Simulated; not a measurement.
# O2H2Li2, a composed functional: a self-consistent calculation at fixed positions

Program: an electronic-structure code (development build), plane waves with its own PAW datasets. The cell is strained, with displaced atoms. It was generated, and needn't be a real material.

## Input

Lengths are in Å, energies in eV and positions fractional. Keys for the starting density, mixing and convergence are left out.

```yaml
crystal:
  lattice:
    - [3.470483, 0.000991, -0.002676]
    - [0.000991, 3.466569, 0.018276]
    - [-0.003271, 0.022338, 4.26312]
  atoms:
    - { symbol: O, position: [0.99625, 0.496, 0.199861] }
    - { symbol: O, position: [0.506979, 0.027255, 0.806978] }
    - { symbol: H, position: [0.005828, 0.507821, 0.405978] }
    - { symbol: H, position: [0.478671, 0.014841, 0.607695] }
    - { symbol: Li, position: [0.014737, 0.002488, 0.009803] }
    - { symbol: Li, position: [0.50225, 0.510867, 0.986324] }
kpoints:
  mp_grid: { grid: [3, 3, 3], shift: [0, 0, 0] }
magnetization:
  spin_polarized: false
scf:
  occupations: { method: fermi_dirac }
hamiltonian:
  pseudopotentials: { kind: paw }
  xc: { preset: r2scan0, exx: 0.294 }
basis:
  ecutwfc: 500
```

## Result

The hybrid ran on the mesh above. Its free energy and density were then corrected to a 5×5×4 mesh, by adding the change that an r2SCAN run showed between the two meshes.

- Free energy: -1582.5738 eV per cell, -263.7623 eV per atom (its zero depends on the PAW datasets)
- Valence electrons: 20
- k-points at the start of the run: 14
- Spin: not polarised

Electrons near each atom are the smooth valence density's integral over a sphere (radii in Å: O 0.95, H 0.66, Li 1.40). The spheres may overlap, only waves up to 11 Å⁻¹ are summed, and the values aren't ionic charges.

| Atom | Electrons |
|---|---|
| O 1 | 6.01 |
| O 2 | 6.05 |
| H 3 | 1.32 |
| H 4 | 1.41 |
| Li 5 | 3.97 |
| Li 6 | 3.99 |

Long-wave Fourier components of the smooth valence density, as its integral over the cell times exp(-iG·r), in electrons:

| h k l | d, Å | Re | Im |
|---|---|---|---|
| 0 0 1 | 4.263 | 7.02 | 0.01 |
| 1 0 0 | 3.470 | -0.01 | 0.10 |
| 0 1 0 | 3.466 | -0.06 | -0.92 |
| 0 1 1 | 2.703 | 0.81 | 8.29 |
| 1 0 -1 | 2.693 | -0.14 | 8.99 |
| 1 0 1 | 2.689 | -0.27 | -9.00 |
| 0 1 -1 | 2.676 | -0.43 | -8.55 |
| 1 1 0 | 2.453 | -5.18 | 0.34 |
| 1 -1 0 | 2.452 | -5.21 | -0.63 |
| 1 -1 -1 | 2.133 | 1.06 | -0.21 |
| 1 1 1 | 2.132 | 0.72 | -0.01 |
| 0 0 2 | 2.131 | -2.02 | 0.29 |
| 1 1 -1 | 2.120 | 2.31 | -0.24 |
| 1 -1 1 | 2.118 | 1.95 | -0.05 |

This state isn't known to be the ground state.
